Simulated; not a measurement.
# O6NbLaBa2, a composed functional: a self-consistent calculation at fixed positions

Program: an electronic-structure code (development build), plane waves with its own PAW datasets. The cell matches entry 1528503 of the Crystallography Open Database, at 1.007 times its volume per atom.

## Input

Lengths are in Å, energies in eV and positions fractional. Keys for the starting density, mixing and convergence are left out.

```yaml
crystal:
  lattice:
    - [-3.10597138, 3.05313206, 4.31247411]
    - [3.05358317, -3.05313206, 4.31247411]
    - [3.10597138, 3.05313206, -4.31247411]
  atoms:
    - { symbol: O, position: [0.28, 0.862, 0.582] }
    - { symbol: O, position: [0.72, 0.138, 0.418] }
    - { symbol: Nb, position: [0.5, 0.0, 0.5] }
    - { symbol: La, position: [0.0, 0.5, 0.5] }
    - { symbol: Ba, position: [0.7516, 0.7469, 0.9953] }
    - { symbol: Ba, position: [0.2484, 0.2531, 0.0047] }
    - { symbol: O, position: [0.271, 0.234, 0.463] }
    - { symbol: O, position: [0.229, 0.766, 0.037] }
    - { symbol: O, position: [0.729, 0.766, 0.537] }
    - { symbol: O, position: [0.771, 0.234, 0.963] }
kpoints:
  mp_grid: { grid: [4, 4, 4], shift: [0.0, 0.5, 0.0] }
magnetization:
  spin_polarized: false
scf:
  occupations: { method: fermi_dirac }
  lower_state_search: "off"
hamiltonian:
  pseudopotentials: { kind: paw }
  xc: { exchange: r2scan, correlation: pbe }
basis:
  ecutwfc: 500
```

## Result

- Free energy: -26183.4074 eV per cell, -2618.3407 eV per atom (its zero depends on the PAW datasets)
- Energy extrapolated to zero smearing: -26183.4074 eV per cell
- Valence electrons: 80
- k-points at the start of the run: 20
- Spin: not polarised

Electrons near each atom are the smooth valence density's integral over a sphere (radii in Å: O 0.95, Nb 1.40, La 1.40, Ba 1.40). The spheres may overlap, only waves up to 11 Å⁻¹ are summed, and the values aren't ionic charges.

| Atom | Electrons |
|---|---|
| O 1 | 5.76 |
| O 2 | 5.76 |
| Nb 3 | 11.89 |
| La 4 | 8.35 |
| Ba 5 | 7.35 |
| Ba 6 | 7.35 |
| O 7 | 5.75 |
| O 8 | 5.75 |
| O 9 | 5.75 |
| O 10 | 5.75 |

Long-wave Fourier components of the smooth valence density, as its integral over the cell times exp(-iG·r), in electrons:

| h k l | d, Å | Re | Im |
|---|---|---|---|
| 1 0 -1 | 5.027 | 7.32 | 0.00 |
| 0 1 0 | 4.998 | 11.7 | 0.00 |
| 1 0 0 | 4.984 | -4.35 | 0.00 |
| 0 1 -1 | 4.984 | -4.35 | 0.00 |
| 0 0 1 | 4.337 | -13.5 | 0.00 |
| 1 -1 0 | 4.337 | -13.5 | 0.00 |
| 1 1 -1 | 4.312 | 14.9 | 0.00 |
| 1 -1 -1 | 3.080 | 6.16 | 0.00 |
| 2 0 -1 | 3.064 | -8.78 | 0.00 |
| 1 1 -2 | 3.064 | -8.78 | 0.00 |
| 1 -1 1 | 3.053 | 8.60 | 0.00 |
| 0 2 -1 | 3.051 | -12.1 | 0.00 |
| 1 1 0 | 3.051 | -12.1 | 0.00 |
| 1 0 -2 | 2.624 | 4.15 | 0.00 |

This state isn't known to be the ground state.
